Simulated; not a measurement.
# S2La2, PBEsol: a self-consistent calculation at fixed positions

Program: an electronic-structure code (development build), plane waves with its own PAW datasets. The cell is disordered. It was generated, and needn't be a real material.

## Input

Lengths are in Å, energies in eV and positions fractional. Keys for the starting density, mixing and convergence are left out.

```yaml
crystal:
  lattice:
    - [4.500671, 0.382868, 0.015339]
    - [0.35414, 5.743657, 0.053195]
    - [0.3674, -0.287727, 4.107174]
  atoms:
    - { symbol: S, position: [0.229931, 0.966831, 0.614953] }
    - { symbol: S, position: [0.642365, 0.668494, 0.226084] }
    - { symbol: La, position: [0.603953, 0.161462, 0.097201] }
    - { symbol: La, position: [0.073943, 0.49844, 0.672071] }
kpoints:
  mp_grid: { grid: [4, 3, 5], shift: [0.5, 0.5, 0.5] }
magnetization:
  spin_polarized: false
scf:
  occupations: { method: fermi_dirac }
  lower_state_search: "off"
hamiltonian:
  pseudopotentials: { kind: paw }
  xc: pbesol
basis:
  ecutwfc: 420
```

## Result

- Free energy: -14098.1024 eV per cell, -3524.5256 eV per atom (its zero depends on the PAW datasets)
- Energy extrapolated to zero smearing: -14098.0418 eV per cell
- Valence electrons: 34
- k-points at the start of the run: 30
- Spin: not polarised

Electrons near each atom are the smooth valence density's integral over a sphere (radii in Å: S 1.32, La 1.40). The spheres may overlap, only waves up to 11 Å⁻¹ are summed, and the values aren't ionic charges.

| Atom | Electrons |
|---|---|
| S 1 | 5.29 |
| S 2 | 5.33 |
| La 3 | 8.24 |
| La 4 | 8.26 |

Long-wave Fourier components of the smooth valence density, as its integral over the cell times exp(-iG·r), in electrons:

| h k l | d, Å | Re | Im |
|---|---|---|---|
| 0 1 0 | 5.680 | -1.40 | -1.64 |
| 1 0 0 | 4.448 | -1.41 | 0.18 |
| 0 0 1 | 4.109 | -0.22 | 0.62 |
| 1 1 0 | 3.792 | -4.69 | 1.10 |
| 0 1 -1 | 3.443 | 1.82 | -1.33 |
| 1 -1 0 | 3.270 | -5.56 | -2.20 |
| 0 1 1 | 3.226 | 1.69 | -5.07 |
| 1 0 1 | 3.172 | 2.18 | 13.0 |
| 1 0 -1 | 2.884 | -10.7 | -1.56 |
| 0 2 0 | 2.840 | 2.99 | -4.28 |
| 1 1 1 | 2.837 | 1.03 | 1.81 |
| 1 1 -1 | 2.739 | 1.01 | 4.72 |
| 1 -1 1 | 2.707 | -0.98 | -2.98 |
| 1 2 0 | 2.577 | 8.21 | -1.32 |

This state isn't known to be the ground state.
